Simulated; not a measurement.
# Ge2Yb2S2, PBE: a self-consistent calculation at fixed positions

Program: an electronic-structure code (development build), plane waves with its own PAW datasets. The cell is a known structure type with other elements put in, at an estimated volume. It was generated, and needn't be a real material.

## Input

Lengths are in Å, energies in eV and positions fractional. Keys for the starting density, mixing and convergence are left out.

```yaml
crystal:
  lattice:
    - [0.0, 3.801499, 0.0]
    - [3.801499, 0.0, 0.0]
    - [1.90075, 1.90075, -8.266194]
  atoms:
    - { symbol: Ge, position: [0.5, 0.0, 0.0] }
    - { symbol: Ge, position: [0.0, 0.5, 0.0] }
    - { symbol: Yb, position: [0.1394, 0.1394, 0.7212] }
    - { symbol: Yb, position: [0.8606, 0.8606, 0.2788] }
    - { symbol: S, position: [0.3113, 0.3113, 0.3774] }
    - { symbol: S, position: [0.6887, 0.6887, 0.6226] }
kpoints:
  mp_grid: { grid: [5, 5, 2], shift: [0.0, 0.0, 0.0] }
magnetization:
  spin_polarized: false
scf:
  occupations: { method: fermi_dirac, width: 0.0546 }
  lower_state_search: "off"
hamiltonian:
  pseudopotentials: { kind: paw }
  xc: pbe
basis:
  ecutwfc: 420
```

## Result

- Free energy: -37989.9932 eV per cell, -6331.6655 eV per atom (its zero depends on the PAW datasets)
- Energy extrapolated to zero smearing: -37989.9498 eV per cell
- Valence electrons: 88
- k-points at the start of the run: 18
- Spin: not polarised

Electrons near each atom are the smooth valence density's integral over a sphere (radii in Å: Ge 1.40, Yb 1.40, S 1.32). The spheres may overlap, only waves up to 11 Å⁻¹ are summed, and the values aren't ionic charges.

| Atom | Electrons |
|---|---|
| Ge 1 | 12.99 |
| Ge 2 | 12.99 |
| Yb 3 | 22.09 |
| Yb 4 | 22.09 |
| S 5 | 5.35 |
| S 6 | 5.35 |

Long-wave Fourier components of the smooth valence density, as its integral over the cell times exp(-iG·r), in electrons:

| h k l | d, Å | Re | Im |
|---|---|---|---|
| 0 0 1 | 8.266 | 10.4 | 0.00 |
| 0 0 2 | 4.133 | -13.1 | 0.00 |
| 0 1 1 | 3.705 | 20.7 | 0.00 |
| 1 0 1 | 3.705 | 20.7 | 0.00 |
| 0 1 0 | 3.705 | 20.7 | 0.00 |
| 1 0 0 | 3.705 | 20.7 | 0.00 |
| 0 1 2 | 3.129 | -24.0 | 0.00 |
| 0 1 -1 | 3.129 | -24.0 | 0.00 |
| 1 0 2 | 3.129 | -24.0 | 0.00 |
| 1 0 -1 | 3.129 | -24.0 | 0.00 |
| 0 0 3 | 2.755 | 37.3 | 0.00 |
| 1 1 1 | 2.688 | 16.8 | 0.00 |
| 1 -1 0 | 2.688 | 16.8 | 0.00 |
| 1 1 0 | 2.556 | -25.4 | 0.00 |

This state isn't known to be the ground state.
